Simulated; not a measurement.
# LuAl6Ge6, a composed functional: a self-consistent calculation at fixed positions

Program: an electronic-structure code (development build), plane waves with its own PAW datasets. The cell is a known structure type with other elements put in, then strained and with its atoms displaced. It was generated, and needn't be a real material.

## Input

Lengths are in Å, energies in eV and positions fractional. Keys for the starting density, mixing and convergence are left out.

```yaml
crystal:
  lattice:
    - [5.358446, 0.00591, 0.02471]
    - [-2.674105, 4.689714, -0.142185]
    - [0.03857, -0.233999, 8.344783]
  atoms:
    - { symbol: Lu, position: [0.971287, 0.981624, 0.003537] }
    - { symbol: Al, position: [0.482033, 0.977668, 0.245474] }
    - { symbol: Al, position: [0.467941, 0.500032, 0.256167] }
    - { symbol: Al, position: [0.992868, 0.501518, 0.254939] }
    - { symbol: Al, position: [0.998835, 0.506361, 0.734929] }
    - { symbol: Al, position: [0.490557, 0.494999, 0.746628] }
    - { symbol: Al, position: [0.494432, 0.989243, 0.747353] }
    - { symbol: Ge, position: [0.331484, 0.666367, 0.497295] }
    - { symbol: Ge, position: [0.68513, 0.35841, 0.502228] }
    - { symbol: Ge, position: [0.334328, 0.652475, 0.995566] }
    - { symbol: Ge, position: [0.690295, 0.340122, 0.00036] }
    - { symbol: Ge, position: [0.983068, 0.000387, 0.346457] }
    - { symbol: Ge, position: [0.978713, 0.985004, 0.662438] }
kpoints:
  mp_grid: { grid: [4, 4, 2], shift: [0.0, 0.0, 0.0] }
magnetization:
  spin_polarized: false
scf:
  occupations: { method: fermi_dirac }
  lower_state_search: "off"
hamiltonian:
  pseudopotentials: { kind: paw }
  xc:
    exchange: { pbe: { weight: 1.0, kappa: 0.57, mu: 0.2217 } }
    correlation: pbesol
basis:
  ecutwfc: 420
```

## Result

- Free energy: -43748.8897 eV per cell, -3365.2992 eV per atom (its zero depends on the PAW datasets)
- Energy extrapolated to zero smearing: -43748.7846 eV per cell
- Valence electrons: 127
- k-points at the start of the run: 20
- Spin: not polarised

Electrons near each atom are the smooth valence density's integral over a sphere (radii in Å: Lu 1.40, Al 1.40, Ge 1.40). The spheres may overlap, only waves up to 11 Å⁻¹ are summed, and the values aren't ionic charges.

| Atom | Electrons |
|---|---|
| Lu 1 | 22.94 |
| Al 2 | 2.40 |
| Al 3 | 2.44 |
| Al 4 | 2.46 |
| Al 5 | 2.47 |
| Al 6 | 2.44 |
| Al 7 | 2.42 |
| Ge 8 | 13.25 |
| Ge 9 | 13.18 |
| Ge 10 | 13.28 |
| Ge 11 | 13.21 |
| Ge 12 | 12.99 |
| Ge 13 | 13.04 |

Long-wave Fourier components of the smooth valence density, as its integral over the cell times exp(-iG·r), in electrons:

| h k l | d, Å | Re | Im |
|---|---|---|---|
| 0 0 1 | 8.335 | 8.67 | 0.17 |
| 0 1 0 | 4.687 | 14.7 | 4.59 |
| 1 0 0 | 4.657 | 20.1 | 7.36 |
| 1 -1 0 | 4.647 | 17.9 | 4.31 |
| 0 1 -1 | 4.186 | 8.89 | 0.78 |
| 0 0 2 | 4.167 | 48.4 | 0.00 |
| 1 -1 1 | 4.122 | 8.28 | 1.69 |
| 1 0 -1 | 4.100 | 7.97 | 2.68 |
| 1 0 1 | 4.032 | 6.96 | 2.11 |
| 1 -1 -1 | 3.998 | 6.43 | 1.88 |
| 0 1 1 | 3.992 | 7.17 | 0.20 |
| 0 1 -2 | 3.204 | -11.5 | 2.65 |
| 1 -1 2 | 3.159 | -10.5 | 0.74 |
| 1 0 -2 | 3.136 | -8.29 | 4.25 |

This state isn't known to be the ground state.
